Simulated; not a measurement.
# Mn2Bi2Au2Sn3, PBE: a self-consistent calculation at fixed positions

Program: an electronic-structure code (development build), plane waves with its own PAW datasets. The cell is a stack of two films. It was generated, and needn't be a real material.

## Input

Lengths are in Å, energies in eV and positions fractional. Keys for the starting density, mixing and convergence are left out.

```yaml
crystal:
  lattice:
    - [4.495809, -0.012759, 0.001173]
    - [-0.015325, 5.493287, 0.021095]
    - [0.002423, 0.036284, 9.370567]
  atoms:
    - { symbol: Mn, position: [0.641678, 0.583444, 0.066324], spin: 4.5 }
    - { symbol: Mn, position: [0.640926, 0.086371, 0.064802], spin: -4.5 }
    - { symbol: Bi, position: [0.169332, 0.809469, 0.222389] }
    - { symbol: Bi, position: [0.651054, 0.329822, 0.344849] }
    - { symbol: Au, position: [0.81059, 0.868904, 0.624511] }
    - { symbol: Au, position: [0.306886, 0.372193, 0.767261] }
    - { symbol: Sn, position: [0.295979, 0.36555, 0.527862] }
    - { symbol: Sn, position: [0.28541, 0.860197, 0.876285] }
    - { symbol: Sn, position: [0.794995, 0.341888, 0.875921] }
kpoints:
  mp_grid: { grid: [4, 4, 2], shift: [0.0, 0.0, 0.0] }
magnetization:
  spin_polarized: true
scf:
  occupations: { method: fermi_dirac, width: 0.0855 }
hamiltonian:
  pseudopotentials: { kind: paw }
  xc: pbe
basis:
  ecutwfc: 420
```

## Result

- Free energy: -76954.4224 eV per cell, -8550.4914 eV per atom (its zero depends on the PAW datasets)
- Energy extrapolated to zero smearing: -76954.3546 eV per cell
- Valence electrons: 140
- k-points at the start of the run: 20
- Spin: collinear
- Total spin moment of the cell: about 0.1 μB

Electrons near each atom are the smooth valence density's integral over a sphere (radii in Å: Mn 1.40, Bi 1.40, Au 1.40, Sn 1.40). The spheres may overlap, only waves up to 11 Å⁻¹ are summed, and the values aren't ionic charges. The spin moments are the program's own, from other spheres that don't overlap.

| Atom | Electrons | Spin moment, μB |
|---|---|---|
| Mn 1 | 14.37 | 3.10 |
| Mn 2 | 14.36 | -3.07 |
| Bi 3 | 12.79 | -0.02 |
| Bi 4 | 13.04 | 0.00 |
| Au 5 | 17.63 | 0.01 |
| Au 6 | 18.34 | 0.00 |
| Sn 7 | 12.71 | 0.00 |
| Sn 8 | 12.16 | 0.01 |
| Sn 9 | 12.77 | 0.01 |

Long-wave Fourier components of the smooth valence density, as its integral over the cell times exp(-iG·r), in electrons:

| h k l | d, Å | Re | Im |
|---|---|---|---|
| 0 0 1 | 9.370 | 15.8 | 14.6 |
| 0 1 0 | 5.493 | -8.30 | -8.69 |
| 0 1 1 | 4.755 | 9.95 | 2.07 |
| 0 1 -1 | 4.723 | -4.28 | 8.48 |
| 0 0 2 | 4.685 | -1.87 | -6.23 |
| 1 0 0 | 4.496 | -18.9 | 8.45 |
| 1 0 1 | 4.054 | 0.32 | 14.2 |
| 1 0 -1 | 4.053 | -22.0 | 4.48 |
| 0 1 2 | 3.578 | 22.6 | -15.7 |
| 0 1 -2 | 3.551 | -18.7 | 10.8 |
| 1 -1 0 | 3.489 | 5.87 | -8.45 |
| 1 1 0 | 3.470 | 13.6 | 19.6 |
| 1 -1 -1 | 3.274 | -8.10 | -26.1 |
| 1 -1 1 | 3.265 | -42.6 | 10.3 |

This state isn't known to be the ground state.
